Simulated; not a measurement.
# Cd2Cr4O8, PBE +U: a self-consistent calculation at fixed positions

Program: an electronic-structure code (development build), plane waves with its own PAW datasets. The cell matches entry 9012440 of the Crystallography Open Database, at 0.967 times its volume per atom.

## Input

Lengths are in Å, energies in eV and positions fractional. Keys for the starting density, mixing and convergence are left out.

```yaml
crystal:
  lattice:
    - [0.0, 4.23596818, 4.23596818]
    - [4.23596818, 0.0, 4.23596818]
    - [4.23596818, 4.23596818, 0.0]
  atoms:
    - { symbol: Cd, position: [0.0, 0.0, 0.0] }
    - { symbol: Cd, position: [0.25, 0.25, 0.25] }
    - { symbol: Cr, position: [0.625, 0.625, 0.625], spin: 2.99 }
    - { symbol: Cr, position: [0.125, 0.625, 0.625], spin: -2.99 }
    - { symbol: Cr, position: [0.625, 0.625, 0.125], spin: -2.99 }
    - { symbol: Cr, position: [0.625, 0.125, 0.625], spin: 2.99 }
    - { symbol: O, position: [0.385, 0.385, 0.385] }
    - { symbol: O, position: [0.405, 0.865, 0.865] }
    - { symbol: O, position: [0.385, 0.385, 0.845] }
    - { symbol: O, position: [0.865, 0.405, 0.865] }
    - { symbol: O, position: [0.845, 0.385, 0.385] }
    - { symbol: O, position: [0.865, 0.865, 0.865] }
    - { symbol: O, position: [0.385, 0.845, 0.385] }
    - { symbol: O, position: [0.865, 0.865, 0.405] }
kpoints:
  mp_grid: { grid: [4, 4, 4], shift: [0.0, 0.0, 0.0] }
magnetization:
  spin_polarized: true
scf:
  occupations: { method: fermi_dirac }
  lower_state_search: "off"
hamiltonian:
  pseudopotentials: { kind: paw }
  xc: pbe
  hubbard:
    projectors: all-electron-ortho-atomic
    sites:
      - { species: Cr, l: d, u_eff: 6.17 }
      - { species: O, l: p, u_eff: 5.0 }
basis:
  ecutwfc: 420
```

## Result

- Free energy: -34534.9417 eV per cell, -2466.7816 eV per atom (its zero depends on the PAW datasets)
- Valence electrons: 144
- Spin: collinear
- Total spin moment of the cell: about 0.0 μB

Electrons near each atom are the smooth valence density's integral over a sphere (radii in Å: Cd 1.40, Cr 1.40, O 0.95). The spheres may overlap, only waves up to 11 Å⁻¹ are summed, and the values aren't ionic charges. The spin moments are the program's own, from other spheres that don't overlap.

| Atom | Electrons | Spin moment, μB |
|---|---|---|
| Cd 1 | 19.47 | 0.00 |
| Cd 2 | 19.47 | 0.00 |
| Cr 3 | 13.65 | 2.58 |
| Cr 4 | 13.65 | -2.58 |
| Cr 5 | 13.65 | -2.58 |
| Cr 6 | 13.65 | 2.58 |
| O 7 | 5.86 | 0.02 |
| O 8 | 5.86 | -0.02 |
| O 9 | 5.86 | -0.02 |
| O 10 | 5.86 | 0.02 |
| O 11 | 5.86 | -0.02 |
| O 12 | 5.86 | 0.02 |
| O 13 | 5.86 | 0.02 |
| O 14 | 5.86 | -0.02 |

Long-wave Fourier components of the smooth valence density, as its integral over the cell times exp(-iG·r), in electrons:

| h k l | d, Å | Re | Im |
|---|---|---|---|
| 0 0 1 | 4.891 | -2.38 | 2.38 |
| 0 1 0 | 4.891 | -2.38 | 2.38 |
| 1 0 0 | 4.891 | -2.38 | 2.38 |
| 1 1 1 | 4.891 | -2.38 | -2.38 |
| 0 1 -1 | 2.995 | 27.5 | 0.00 |
| 1 0 -1 | 2.995 | 27.5 | 0.00 |
| 1 1 2 | 2.995 | 27.5 | 0.00 |
| 1 2 1 | 2.995 | 27.5 | 0.00 |
| 1 -1 0 | 2.995 | 27.5 | 0.00 |
| 2 1 1 | 2.995 | 27.5 | 0.00 |
| 0 1 2 | 2.554 | 22.8 | 22.8 |
| 0 2 1 | 2.554 | 22.8 | 22.8 |
| 1 0 2 | 2.554 | 22.8 | 22.8 |
| 1 1 -1 | 2.554 | 22.8 | -22.8 |

This state isn't known to be the ground state.
